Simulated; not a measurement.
# Fe2Br2O2, HSE06: a self-consistent calculation at fixed positions

Program: an electronic-structure code (development build), plane waves with its own PAW datasets. The cell is a known structure type with other elements put in, at an estimated volume. It was generated, and needn't be a real material.

## Input

Lengths are in Å, energies in eV and positions fractional. Keys for the starting density, mixing and convergence are left out.

```yaml
crystal:
  lattice:
    - [3.90196447, 0.0, 0.0]
    - [0.0, 7.96000812, 0.0]
    - [0.0, 0.0, 3.43372893]
  atoms:
    - { symbol: Fe, position: [0.0, 0.097, 0.5] }
    - { symbol: Fe, position: [0.5, 0.903, 0.0] }
    - { symbol: Br, position: [0.0, 0.305, 0.0] }
    - { symbol: Br, position: [0.5, 0.695, 0.5] }
    - { symbol: O, position: [0.0, 0.917, 0.0] }
    - { symbol: O, position: [0.5, 0.083, 0.5] }
kpoints:
  mp_grid: { grid: [3, 1, 3], shift: [0, 0, 0] }
magnetization:
  spin_polarized: false
scf:
  occupations: { method: cold, width: 0.0701 }
hamiltonian:
  pseudopotentials: { kind: paw }
  xc: hse06
basis:
  ecutwfc: 420
```

## Result

The hybrid ran on the mesh above. Its free energy and density were then corrected to a 5×3×5 mesh, by adding the change that a PBE run showed between the two meshes.

- Free energy: -15659.1431 eV per cell, -2609.8572 eV per atom (its zero depends on the PAW datasets)
- Valence electrons: 58
- k-points at the start of the run: 4
- Spin: not polarised

Electrons near each atom are the smooth valence density's integral over a sphere (radii in Å: Fe 1.40, Br 1.40, O 0.95). The spheres may overlap, only waves up to 11 Å⁻¹ are summed, and the values aren't ionic charges.

| Atom | Electrons |
|---|---|
| Fe 1 | 15.83 |
| Fe 2 | 15.83 |
| Br 3 | 6.13 |
| Br 4 | 6.13 |
| O 5 | 5.62 |
| O 6 | 5.62 |

Long-wave Fourier components of the smooth valence density, as its integral over the cell times exp(-iG·r), in electrons:

| h k l | d, Å | Re | Im |
|---|---|---|---|
| 0 1 0 | 7.960 | 30.5 | 0.00 |
| 0 2 0 | 3.980 | 7.32 | 0.00 |
| 1 1 0 | 3.504 | 0.00 | -15.9 |
| 1 -1 0 | 3.504 | 0.00 | 15.9 |
| 0 1 1 | 3.153 | 0.00 | 11.9 |
| 0 1 -1 | 3.153 | 0.00 | 11.9 |
| 1 2 0 | 2.786 | 0.00 | -10.1 |
| 1 -2 0 | 2.786 | 0.00 | 10.1 |
| 0 3 0 | 2.653 | -1.72 | 0.00 |
| 0 2 1 | 2.600 | 0.00 | 29.0 |
| 0 2 -1 | 2.600 | 0.00 | 29.0 |
| 1 0 1 | 2.578 | -8.65 | 0.00 |
| 1 0 -1 | 2.578 | -8.65 | 0.00 |
| 1 1 1 | 2.452 | -10.9 | 0.00 |

A later search on this cell and these settings reached a state 20 meV per atom lower, so the state above isn't the ground state.
